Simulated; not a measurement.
# Er3Mg3Ni3, RPBE: a self-consistent calculation at fixed positions

Program: an electronic-structure code (development build), plane waves with its own PAW datasets. The cell is a known structure type with other elements put in, then strained and with its atoms displaced. It was generated, and needn't be a real material.

## Input

Lengths are in Å, energies in eV and positions fractional. Keys for the starting density, mixing and convergence are left out.

```yaml
crystal:
  lattice:
    - [7.03987, 0.165383, -0.198286]
    - [-3.376709, 6.043186, 0.299744]
    - [-0.10876, 0.127052, 4.048514]
  atoms:
    - { symbol: Er, position: [0.571829, 0.013427, 0.007404] }
    - { symbol: Er, position: [0.396602, 0.36957, 0.978187] }
    - { symbol: Er, position: [0.000154, 0.54553, 0.955616] }
    - { symbol: Mg, position: [0.238555, 0.018957, 0.598269] }
    - { symbol: Mg, position: [0.736145, 0.755396, 0.379773] }
    - { symbol: Mg, position: [0.983215, 0.215257, 0.50323] }
    - { symbol: Ni, position: [0.978184, 0.921871, 0.999633] }
    - { symbol: Ni, position: [0.644848, 0.326205, 0.46189] }
    - { symbol: Ni, position: [0.366502, 0.730968, 0.433512] }
kpoints:
  mp_grid: { grid: [3, 3, 5], shift: [0.5, 0.5, 0.0] }
magnetization:
  spin_polarized: false
scf:
  occupations: { method: gaussian, width: 0.2567 }
  lower_state_search: "off"
hamiltonian:
  pseudopotentials: { kind: paw }
  xc: rpbe
basis:
  ecutwfc: 420
```

## Result

- Free energy: -59606.6845 eV per cell, -6622.9649 eV per atom (its zero depends on the PAW datasets)
- Energy extrapolated to zero smearing: -59605.8327 eV per cell
- Valence electrons: 150
- k-points at the start of the run: 23
- Spin: not polarised

Electrons near each atom are the smooth valence density's integral over a sphere (radii in Å: Er 1.40, Mg 1.40, Ni 1.38). The spheres may overlap, only waves up to 11 Å⁻¹ are summed, and the values aren't ionic charges.

| Atom | Electrons |
|---|---|
| Er 1 | 20.20 |
| Er 2 | 20.10 |
| Er 3 | 20.06 |
| Mg 4 | 9.33 |
| Mg 5 | 9.31 |
| Mg 6 | 9.09 |
| Ni 7 | 17.66 |
| Ni 8 | 17.61 |
| Ni 9 | 17.55 |

Long-wave Fourier components of the smooth valence density, as its integral over the cell times exp(-iG·r), in electrons:

| h k l | d, Å | Re | Im |
|---|---|---|---|
| 1 0 0 | 6.226 | -9.73 | 0.68 |
| 0 1 0 | 6.111 | 3.70 | -1.57 |
| 1 -1 0 | 5.965 | -8.32 | -9.02 |
| 0 0 1 | 4.037 | 16.4 | -4.31 |
| 1 1 0 | 3.603 | 5.16 | 16.4 |
| 2 -1 0 | 3.513 | 15.7 | -10.4 |
| 1 -1 -1 | 3.476 | -1.05 | -5.34 |
| 0 1 1 | 3.476 | 12.5 | 0.51 |
| 1 -2 0 | 3.451 | 21.9 | 12.0 |
| 1 0 -1 | 3.414 | 3.54 | -12.2 |
| 1 0 1 | 3.361 | 22.3 | 8.23 |
| 0 1 -1 | 3.271 | -5.28 | 0.19 |
| 1 -1 1 | 3.224 | 14.6 | -5.68 |
| 2 0 0 | 3.113 | 29.4 | 6.00 |

This state isn't known to be the ground state.
